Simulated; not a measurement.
# Cs2Ho2Cd2Te6, r2SCAN: a self-consistent calculation at fixed positions

Program: an electronic-structure code (development build), plane waves with its own PAW datasets. The cell is a slab in vacuum. It was generated, and needn't be a real material.

## Input

Lengths are in Å, energies in eV and positions fractional. Keys for the starting density, mixing and convergence are left out.

```yaml
crystal:
  lattice:
    - [11.285946, 0.0, 0.0]
    - [-0.172651, 4.478478, 0.0]
    - [0.0, 0.0, 24.68761059]
  atoms:
    - { symbol: Cs, position: [0.76668, 0.543322, 0.49052187] }
    - { symbol: Cs, position: [0.229926, 0.035024, 0.4889504] }
    - { symbol: Ho, position: [0.485537, 0.047791, 0.65569775] }
    - { symbol: Ho, position: [0.000106, 0.067541, 0.65033364] }
    - { symbol: Cd, position: [0.224974, 0.540175, 0.63100032] }
    - { symbol: Cd, position: [0.754096, 0.010877, 0.34430226] }
    - { symbol: Te, position: [0.444053, 0.539854, 0.56880156] }
    - { symbol: Te, position: [0.953952, 0.00166, 0.40730446] }
    - { symbol: Te, position: [0.536624, 0.982488, 0.40073454] }
    - { symbol: Te, position: [0.029827, 0.521797, 0.5710063] }
    - { symbol: Te, position: [0.242628, 0.475389, 0.35406571] }
    - { symbol: Te, position: [0.73245, 0.038863, 0.61612581] }
kpoints:
  mp_grid: { grid: [2, 4, 1], shift: [0.0, 0.0, 0.0] }
magnetization:
  spin_polarized: false
scf:
  occupations: { method: fermi_dirac }
hamiltonian:
  pseudopotentials: { kind: paw }
  xc: r2scan
efield:
  axis: 3
  dipole_correction: true
  amplitude: 0.062
basis:
  ecutwfc: 500
```

## Result

- Free energy: -92537.0759 eV per cell, -7711.4230 eV per atom (its zero depends on the PAW datasets)
- Energy extrapolated to zero smearing: -92536.5413 eV per cell
- Valence electrons: 196
- k-points at the start of the run: 6
- Spin: not polarised

Electrons near each atom are the smooth valence density's integral over a sphere (radii in Å: Cs 1.40, Ho 1.40, Cd 1.40, Te 1.40). The spheres may overlap, only waves up to 11 Å⁻¹ are summed, and the values aren't ionic charges.

| Atom | Electrons |
|---|---|
| Cs 1 | 6.70 |
| Cs 2 | 6.69 |
| Ho 3 | 18.83 |
| Ho 4 | 18.87 |
| Cd 5 | 18.75 |
| Cd 6 | 18.61 |
| Te 7 | 14.15 |
| Te 8 | 14.03 |
| Te 9 | 13.95 |
| Te 10 | 14.28 |
| Te 11 | 13.82 |
| Te 12 | 14.15 |

Long-wave Fourier components of the smooth valence density, as its integral over the cell times exp(-iG·r), in electrons:

| h k l | d, Å | Re | Im |
|---|---|---|---|
| 0 0 1 | 24.688 | -142 | 24.4 |
| 0 0 2 | 12.344 | 22.3 | -32.7 |
| 1 0 0 | 11.278 | 4.94 | -2.08 |
| 1 0 1 | 10.258 | 12.2 | 2.76 |
| 1 0 -1 | 10.258 | -21.3 | 1.15 |
| 1 0 2 | 8.326 | -18.2 | -3.35 |
| 1 0 -2 | 8.326 | 24.7 | 0.33 |
| 0 0 3 | 8.229 | 77.6 | 21.5 |
| 1 0 3 | 6.648 | 11.7 | 2.78 |
| 1 0 -3 | 6.648 | -13.5 | -1.47 |
| 0 0 4 | 6.172 | -97.5 | -1.57 |
| 2 0 0 | 5.639 | 8.47 | -0.72 |
| 2 0 1 | 5.497 | -6.86 | 29.4 |
| 2 0 -1 | 5.497 | -11.1 | -29.7 |

This state isn't known to be the ground state.
